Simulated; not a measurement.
# Be4C2Lu2Si2Au2, r2SCAN: a self-consistent calculation at fixed positions

Program: an electronic-structure code (development build), plane waves with its own PAW datasets. The cell is a stack of two films. It was generated, and needn't be a real material.

## Input

Lengths are in Å, energies in eV and positions fractional. Keys for the starting density, mixing and convergence are left out.

```yaml
crystal:
  lattice:
    - [3.847983, -0.044908, -0.074518]
    - [1.8851, 3.108269, -0.14563]
    - [-0.279158, -0.468785, 14.204748]
  atoms:
    - { symbol: Be, position: [0.868482, 0.909793, 0.013975] }
    - { symbol: Be, position: [0.192498, 0.272869, 0.141521] }
    - { symbol: Be, position: [0.527629, 0.641158, 0.082282] }
    - { symbol: Be, position: [0.850878, 0.908289, 0.207939] }
    - { symbol: C, position: [0.833688, 0.946483, 0.109743] }
    - { symbol: C, position: [0.230182, 0.260338, 0.23314] }
    - { symbol: Lu, position: [0.113036, 0.919821, 0.34233] }
    - { symbol: Lu, position: [0.184459, 0.887719, 0.689172] }
    - { symbol: Si, position: [0.491633, 0.256031, 0.544663] }
    - { symbol: Si, position: [0.493148, 0.221779, 0.832054] }
    - { symbol: Au, position: [0.816888, 0.583223, 0.499806] }
    - { symbol: Au, position: [0.806593, 0.565617, 0.88701] }
kpoints:
  mp_grid: { grid: [5, 6, 2], shift: [0.0, 0.5, 0.5] }
magnetization:
  spin_polarized: false
scf:
  occupations: { method: fermi_dirac, width: 0.0263 }
  lower_state_search: "off"
hamiltonian:
  pseudopotentials: { kind: paw }
  xc: r2scan
basis:
  ecutwfc: 500
```

## Result

- Free energy: -57960.5781 eV per cell, -4830.0482 eV per atom (its zero depends on the PAW datasets)
- Energy extrapolated to zero smearing: -57960.5738 eV per cell
- Valence electrons: 112
- k-points at the start of the run: 30
- Spin: not polarised

Electrons near each atom are the smooth valence density's integral over a sphere (radii in Å: Be 1.31, C 1.06, Lu 1.40, Si 1.40, Au 1.40). The spheres may overlap, only waves up to 11 Å⁻¹ are summed, and the values aren't ionic charges.

| Atom | Electrons |
|---|---|
| Be 1 | 3.28 |
| Be 2 | 3.45 |
| Be 3 | 1.83 |
| Be 4 | 3.42 |
| C 5 | 4.32 |
| C 6 | 4.08 |
| Lu 7 | 23.03 |
| Lu 8 | 22.86 |
| Si 9 | 4.23 |
| Si 10 | 4.01 |
| Au 11 | 18.44 |
| Au 12 | 18.36 |

Long-wave Fourier components of the smooth valence density, as its integral over the cell times exp(-iG·r), in electrons:

| h k l | d, Å | Re | Im |
|---|---|---|---|
| 0 0 1 | 14.171 | -20.1 | 7.87 |
| 0 0 2 | 7.086 | -7.05 | 15.0 |
| 0 0 3 | 4.724 | 8.70 | 1.80 |
| 0 0 4 | 3.543 | -11.3 | 6.57 |
| 1 0 0 | 3.313 | 30.1 | -4.93 |
| 1 1 0 | 3.237 | 12.0 | -21.9 |
| 1 0 1 | 3.228 | -13.1 | 6.81 |
| 1 0 -1 | 3.225 | -6.84 | 17.1 |
| 1 1 -1 | 3.204 | -22.5 | 9.99 |
| 0 1 0 | 3.125 | 10.4 | 27.1 |
| 1 1 1 | 3.110 | -1.75 | 4.23 |
| 0 1 -1 | 3.096 | -1.67 | -0.50 |
| 1 1 -2 | 3.025 | -34.2 | 2.71 |
| 0 1 1 | 3.009 | -15.8 | -18.7 |

This state isn't known to be the ground state.
